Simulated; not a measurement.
# Ti, PBE: a self-consistent calculation at fixed positions

Program: an electronic-structure code (development build), plane waves with its own PAW datasets. The cell matches entry 1534878 of the Crystallography Open Database, at 1.005 times its volume per atom.

## Input

Lengths are in Å, energies in eV and positions fractional. Keys for the starting density, mixing and convergence are left out.

```yaml
crystal:
  lattice:
    - [0.0, 2.033578, 2.033578]
    - [2.033578, 0.0, 2.033578]
    - [2.033578, 2.033578, 0.0]
  atoms:
    - { symbol: Ti, position: [0.0, 0.0, 0.0] }
kpoints:
  mp_grid: { grid: [8, 8, 8], shift: [0.0, 0.0, 0.0] }
magnetization:
  spin_polarized: false
scf:
  occupations: { method: fermi_dirac }
  lower_state_search: "off"
hamiltonian:
  pseudopotentials: { kind: paw }
  xc: pbe
basis:
  ecutwfc: 420
```

## Result

- Free energy: -2499.6263 eV per cell, -2499.6263 eV per atom (its zero depends on the PAW datasets)
- Energy extrapolated to zero smearing: -2499.5975 eV per cell
- Valence electrons: 12
- k-points at the start of the run: 29
- Spin: not polarised

Electrons near each atom are the smooth valence density's integral over a sphere (radii in Å: Ti 1.40). The spheres may overlap, only waves up to 11 Å⁻¹ are summed, and the values aren't ionic charges.

| Atom | Electrons |
|---|---|
| Ti 1 | 11.03 |

Long-wave Fourier components of the smooth valence density, as its integral over the cell times exp(-iG·r), in electrons:

| h k l | d, Å | Re | Im |
|---|---|---|---|
| 0 0 1 | 2.348 | 5.78 | 0.00 |
| 0 1 0 | 2.348 | 5.78 | 0.00 |
| 1 0 0 | 2.348 | 5.78 | 0.00 |
| 1 1 1 | 2.348 | 5.78 | 0.00 |
| 0 1 1 | 2.034 | 4.92 | 0.00 |
| 1 0 1 | 2.034 | 4.92 | 0.00 |
| 1 1 0 | 2.034 | 4.92 | 0.00 |
| 0 1 -1 | 1.438 | 2.78 | 0.00 |
| 1 0 -1 | 1.438 | 2.78 | 0.00 |
| 1 1 2 | 1.438 | 2.78 | 0.00 |
| 1 2 1 | 1.438 | 2.78 | 0.00 |
| 1 -1 0 | 1.438 | 2.78 | 0.00 |
| 2 1 1 | 1.438 | 2.78 | 0.00 |
| 0 1 2 | 1.226 | 1.73 | 0.00 |

This state isn't known to be the ground state.
